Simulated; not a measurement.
# Li2Be2B2O6, PBE: a self-consistent calculation at fixed positions

Program: an electronic-structure code (development build), plane waves with its own PAW datasets. The cell is strained, with displaced atoms. It was generated, and needn't be a real material.

## Input

Lengths are in Å, energies in eV and positions fractional. Keys for the starting density, mixing and convergence are left out.

```yaml
crystal:
  lattice:
    - [4.652447, 0.022006, 0.109735]
    - [2.30287, 4.109052, 0.037511]
    - [1.966056, 1.478487, 5.769011]
  atoms:
    - { symbol: Li, position: [0.723512, 0.15249, 0.153979] }
    - { symbol: Li, position: [0.220921, 0.895304, 0.845106] }
    - { symbol: Be, position: [0.351903, 0.725147, 0.330593] }
    - { symbol: Be, position: [0.638958, 0.267495, 0.65247] }
    - { symbol: B, position: [0.064431, 0.439153, 0.25292] }
    - { symbol: B, position: [0.879808, 0.634573, 0.728304] }
    - { symbol: O, position: [0.132387, 0.69317, 0.215213] }
    - { symbol: O, position: [0.864858, 0.278858, 0.810158] }
    - { symbol: O, position: [0.316327, 0.097339, 0.256347] }
    - { symbol: O, position: [0.641015, 0.918081, 0.746028] }
    - { symbol: O, position: [0.270061, 0.562123, 0.667418] }
    - { symbol: O, position: [0.695993, 0.421413, 0.364866] }
kpoints:
  mp_grid: { grid: [5, 5, 3], shift: [0.5, 0.0, 0.5] }
magnetization:
  spin_polarized: false
scf:
  occupations: { method: fermi_dirac }
  lower_state_search: "off"
hamiltonian:
  pseudopotentials: { kind: paw }
  xc: pbe
basis:
  ecutwfc: 420
```

## Result

- Free energy: -4323.7755 eV per cell, -360.3146 eV per atom (its zero depends on the PAW datasets)
- Energy extrapolated to zero smearing: -4323.7755 eV per cell
- Valence electrons: 52
- k-points at the start of the run: 38
- Spin: not polarised

Electrons near each atom are the smooth valence density's integral over a sphere (radii in Å: Li 1.40, Be 1.31, B 1.15, O 0.95). The spheres may overlap, only waves up to 11 Å⁻¹ are summed, and the values aren't ionic charges.

| Atom | Electrons |
|---|---|
| Li 1 | 3.48 |
| Li 2 | 3.91 |
| Be 3 | 4.82 |
| Be 4 | 4.78 |
| B 5 | 4.57 |
| B 6 | 4.50 |
| O 7 | 6.02 |
| O 8 | 5.80 |
| O 9 | 5.88 |
| O 10 | 6.05 |
| O 11 | 5.80 |
| O 12 | 5.86 |

Long-wave Fourier components of the smooth valence density, as its integral over the cell times exp(-iG·r), in electrons:

| h k l | d, Å | Re | Im |
|---|---|---|---|
| 0 0 1 | 5.727 | -2.55 | 0.40 |
| 0 1 0 | 3.974 | -3.16 | -1.12 |
| 1 0 0 | 3.973 | 0.72 | -0.54 |
| 1 1 1 | 3.913 | -1.76 | -0.74 |
| 0 1 1 | 3.719 | 3.68 | 0.68 |
| 1 1 0 | 3.696 | 4.02 | 1.02 |
| 1 0 1 | 3.605 | -3.04 | -0.42 |
| 1 0 -1 | 3.005 | 9.24 | 0.17 |
| 0 1 -1 | 2.945 | 7.71 | -1.48 |
| 1 1 2 | 2.907 | 16.9 | 0.51 |
| 0 0 2 | 2.864 | -22.7 | 1.63 |
| 1 1 -1 | 2.653 | 0.41 | 0.02 |
| 0 1 2 | 2.651 | 3.17 | -0.80 |
| 1 0 2 | 2.569 | -7.47 | 2.69 |

This state isn't known to be the ground state.
